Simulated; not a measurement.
# Cl6MnRb2Na, PBE: a self-consistent calculation at fixed positions

Program: an electronic-structure code (development build), plane waves with its own PAW datasets. The cell is a known structure type with other elements put in, at an estimated volume. It was generated, and needn't be a real material.

## Input

Lengths are in Å, energies in eV and positions fractional. Keys for the starting density, mixing and convergence are left out.

```yaml
crystal:
  lattice:
    - [0.0, 6.715164, 0.0]
    - [6.715164, 0.0, 0.0]
    - [3.357582, 3.357582, -4.91575]
  atoms:
    - { symbol: Cl, position: [0.231, 0.231, 0.538] }
    - { symbol: Cl, position: [0.769, 0.769, 0.462] }
    - { symbol: Mn, position: [0.0, 0.0, 0.0] }
    - { symbol: Rb, position: [0.75, 0.25, 0.5] }
    - { symbol: Rb, position: [0.25, 0.75, 0.5] }
    - { symbol: Cl, position: [0.221, 0.221, 0.0] }
    - { symbol: Cl, position: [0.221, 0.779, 0.0] }
    - { symbol: Cl, position: [0.779, 0.779, 0.0] }
    - { symbol: Cl, position: [0.779, 0.221, 0.0] }
    - { symbol: Na, position: [0.5, 0.5, 0.0] }
kpoints:
  mp_grid: { grid: [3, 3, 4], shift: [0.5, 0.5, 0.5] }
magnetization:
  spin_polarized: false
scf:
  occupations: { method: fermi_dirac }
  lower_state_search: "off"
hamiltonian:
  pseudopotentials: { kind: paw }
  xc: pbe
basis:
  ecutwfc: 420
```

## Result

- Free energy: -18409.6997 eV per cell, -1840.9700 eV per atom (its zero depends on the PAW datasets)
- Energy extrapolated to zero smearing: -18409.5321 eV per cell
- Valence electrons: 84
- k-points at the start of the run: 12
- Spin: not polarised

Electrons near each atom are the smooth valence density's integral over a sphere (radii in Å: Cl 1.28, Mn 1.40, Rb 1.40, Na 1.40). The spheres may overlap, only waves up to 11 Å⁻¹ are summed, and the values aren't ionic charges.

| Atom | Electrons |
|---|---|
| Cl 1 | 6.30 |
| Cl 2 | 6.30 |
| Mn 3 | 15.72 |
| Rb 4 | 7.46 |
| Rb 5 | 7.46 |
| Cl 6 | 6.39 |
| Cl 7 | 6.39 |
| Cl 8 | 6.39 |
| Cl 9 | 6.39 |
| Na 10 | 8.38 |

Long-wave Fourier components of the smooth valence density, as its integral over the cell times exp(-iG·r), in electrons:

| h k l | d, Å | Re | Im |
|---|---|---|---|
| 0 1 0 | 5.545 | 10.8 | 0.00 |
| 0 1 1 | 5.545 | 10.8 | 0.00 |
| 1 0 0 | 5.545 | 10.8 | 0.00 |
| 1 0 1 | 5.545 | 10.8 | 0.00 |
| 0 0 1 | 4.916 | 18.8 | 0.00 |
| 1 1 1 | 4.748 | 19.1 | 0.00 |
| 1 -1 0 | 4.748 | 19.1 | 0.00 |
| 1 1 0 | 3.415 | 20.1 | 0.00 |
| 1 1 2 | 3.415 | 20.1 | 0.00 |
| 1 -1 1 | 3.415 | 20.1 | 0.00 |
| 1 -1 -1 | 3.415 | 20.1 | 0.00 |
| 0 2 1 | 3.358 | 20.3 | 0.00 |
| 2 0 1 | 3.358 | 20.3 | 0.00 |
| 0 1 2 | 2.945 | 3.76 | 0.00 |

This state isn't known to be the ground state.
